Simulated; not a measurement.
# Cu4C4O12, PBE +U: a self-consistent calculation at fixed positions

Program: an electronic-structure code (development build), plane waves with its own PAW datasets. The cell matches entry 9000104 of the Crystallography Open Database, at 1.014 times its volume per atom.

## Input

Lengths are in Å, energies in eV and positions fractional. Keys for the starting density, mixing and convergence are left out.

```yaml
crystal:
  lattice:
    - [4.817992, 2.78167713, 10.36732224]
    - [-2.408996, 1.39083856, 5.18366112]
    - [0.0, -2.78166708, 5.18366112]
  atoms:
    - { symbol: Cu, position: [0.0, 0.0, 0.0] }
    - { symbol: Cu, position: [0.5, 0.0, 0.0] }
    - { symbol: Cu, position: [0.25, 0.5, 0.5] }
    - { symbol: Cu, position: [0.75, 0.5, 0.5] }
    - { symbol: C, position: [0.125, 0.25, 0.25] }
    - { symbol: C, position: [0.625, 0.25, 0.25] }
    - { symbol: C, position: [0.375, 0.75, 0.75] }
    - { symbol: C, position: [0.875, 0.75, 0.75] }
    - { symbol: O, position: [0.25905, 0.9819, 0.25] }
    - { symbol: O, position: [0.75905, 0.9819, 0.25] }
    - { symbol: O, position: [0.125, 0.5181, 0.9819] }
    - { symbol: O, position: [0.625, 0.5181, 0.9819] }
    - { symbol: O, position: [0.49095, 0.25, 0.5181] }
    - { symbol: O, position: [0.99095, 0.25, 0.5181] }
    - { symbol: O, position: [0.24095, 0.0181, 0.75] }
    - { symbol: O, position: [0.74095, 0.0181, 0.75] }
    - { symbol: O, position: [0.375, 0.4819, 0.0181] }
    - { symbol: O, position: [0.875, 0.4819, 0.0181] }
    - { symbol: O, position: [0.00905, 0.75, 0.4819] }
    - { symbol: O, position: [0.50905, 0.75, 0.4819] }
kpoints:
  mp_grid: { grid: [3, 5, 5], shift: [0.5, 0.5, 0.5] }
magnetization:
  spin_polarized: true
scf:
  occupations: { method: fermi_dirac }
hamiltonian:
  pseudopotentials: { kind: paw }
  xc: pbe
  hubbard:
    projectors: all-electron-ortho-atomic
    sites: [{ species: Cu, l: d, u_eff: 4.53 }]
basis:
  ecutwfc: 420
```

## Result

- Free energy: -34299.7624 eV per cell, -1714.9881 eV per atom (its zero depends on the PAW datasets)
- Energy extrapolated to zero smearing: -34299.7166 eV per cell
- Valence electrons: 164
- k-points at the start of the run: 24
- Spin: collinear
- Total spin moment of the cell: about 3.9 μB

Electrons near each atom are the smooth valence density's integral over a sphere (radii in Å: Cu 1.40, C 1.06, O 0.95). The spheres may overlap, only waves up to 11 Å⁻¹ are summed, and the values aren't ionic charges. The spin moments are the program's own, from other spheres that don't overlap.

| Atom | Electrons | Spin moment, μB |
|---|---|---|
| Cu 1 | 18.15 | 0.62 |
| Cu 2 | 18.15 | 0.62 |
| Cu 3 | 18.15 | 0.62 |
| Cu 4 | 18.15 | 0.62 |
| C 5 | 5.89 | 0.00 |
| C 6 | 5.89 | 0.00 |
| C 7 | 5.89 | 0.00 |
| C 8 | 5.89 | 0.00 |
| O 9 | 5.90 | 0.08 |
| O 10 | 5.90 | 0.08 |
| O 11 | 5.90 | 0.07 |
| O 12 | 5.90 | 0.07 |
| O 13 | 5.90 | 0.08 |
| O 14 | 5.90 | 0.08 |
| O 15 | 5.90 | 0.08 |
| O 16 | 5.90 | 0.08 |
| O 17 | 5.90 | 0.07 |
| O 18 | 5.90 | 0.07 |
| O 19 | 5.90 | 0.08 |
| O 20 | 5.90 | 0.08 |

Long-wave Fourier components of the smooth valence density, as the integral over the cell of the density times exp(-iG·r), in electrons:

| h k l | d, Å | Re | Im |
|---|---|---|---|
| 2 0 1 | 3.677 | 37.4 | 0.00 |
| 2 1 0 | 3.677 | 37.4 | 0.00 |
| 0 1 1 | 3.677 | 37.3 | 0.00 |
| 4 1 1 | 2.844 | 77.1 | 0.00 |
| 2 1 2 | 2.844 | 76.9 | 0.00 |
| 2 2 1 | 2.844 | 76.9 | 0.00 |
| 4 2 2 | 2.592 | -0.87 | 0.00 |
| 4 1 2 | 2.494 | -0.09 | 0.00 |
| 4 2 1 | 2.494 | 0.09 | 0.00 |
| 0 1 -1 | 2.409 | 39.5 | 0.00 |
| 2 0 -1 | 2.409 | 39.7 | 0.00 |
| 2 -1 0 | 2.409 | 39.7 | 0.00 |
| 2 0 2 | 2.185 | 29.7 | 0.00 |
| 2 2 0 | 2.185 | -29.7 | 0.00 |

This state isn't known to be the ground state.
